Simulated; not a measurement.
# Li4Ca2, r2SCAN: a self-consistent calculation at fixed positions

Program: an electronic-structure code (development build), plane waves with its own PAW datasets. The cell is strained, with displaced atoms. It was generated, and needn't be a real material.

## Input

Lengths are in Å, energies in eV and positions fractional. Keys for the starting density, mixing and convergence are left out.

```yaml
crystal:
  lattice:
    - [0.027382, 4.502766, 4.386214]
    - [4.618438, -0.066712, 4.480307]
    - [4.604432, 4.582853, -0.052705]
  atoms:
    - { symbol: Li, position: [0.6879, 0.601129, 0.598324] }
    - { symbol: Li, position: [0.115456, 0.646284, 0.617746] }
    - { symbol: Li, position: [0.627519, 0.626312, 0.109468] }
    - { symbol: Li, position: [0.64791, 0.092735, 0.648357] }
    - { symbol: Ca, position: [0.011459, 0.995022, 0.986271] }
    - { symbol: Ca, position: [0.214835, 0.26777, 0.268347] }
kpoints:
  mp_grid: { grid: [4, 4, 4], shift: [0.5, 0.5, 0.5] }
magnetization:
  spin_polarized: false
scf:
  occupations: { method: fermi_dirac }
  lower_state_search: "off"
hamiltonian:
  pseudopotentials: { kind: paw }
  xc: r2scan
basis:
  ecutwfc: 500
```

## Result

- Free energy: -4463.8325 eV per cell, -743.9721 eV per atom (its zero depends on the PAW datasets)
- Energy extrapolated to zero smearing: -4463.7712 eV per cell
- Valence electrons: 32
- k-points at the start of the run: 32
- Spin: not polarised

Electrons near each atom are the smooth valence density's integral over a sphere (radii in Å: Li 1.40, Ca 1.40). The spheres may overlap, only waves up to 11 Å⁻¹ are summed, and the values aren't ionic charges.

| Atom | Electrons |
|---|---|
| Li 1 | 2.44 |
| Li 2 | 2.43 |
| Li 3 | 2.42 |
| Li 4 | 2.43 |
| Ca 5 | 8.26 |
| Ca 6 | 8.26 |

Long-wave Fourier components of the smooth valence density, as its integral over the cell times exp(-iG·r), in electrons:

| h k l | d, Å | Re | Im |
|---|---|---|---|
| 0 1 0 | 5.314 | 3.83 | -3.74 |
| 0 0 1 | 5.292 | 3.51 | -3.61 |
| 1 1 1 | 5.209 | 4.44 | 4.64 |
| 1 0 0 | 5.167 | 7.19 | -3.78 |
| 0 1 1 | 4.598 | 0.34 | 2.61 |
| 1 0 1 | 4.574 | -1.57 | -0.53 |
| 1 1 0 | 4.458 | -0.53 | -1.01 |
| 1 1 2 | 3.248 | 11.6 | -0.81 |
| 0 1 -1 | 3.246 | 11.7 | -1.08 |
| 1 -1 0 | 3.238 | 11.2 | 0.60 |
| 1 2 1 | 3.215 | 11.5 | -0.75 |
| 1 0 -1 | 3.186 | 10.9 | 0.20 |
| 2 1 1 | 3.142 | 11.4 | 1.51 |
| 1 -1 1 | 2.778 | 8.91 | -7.23 |

This state isn't known to be the ground state.
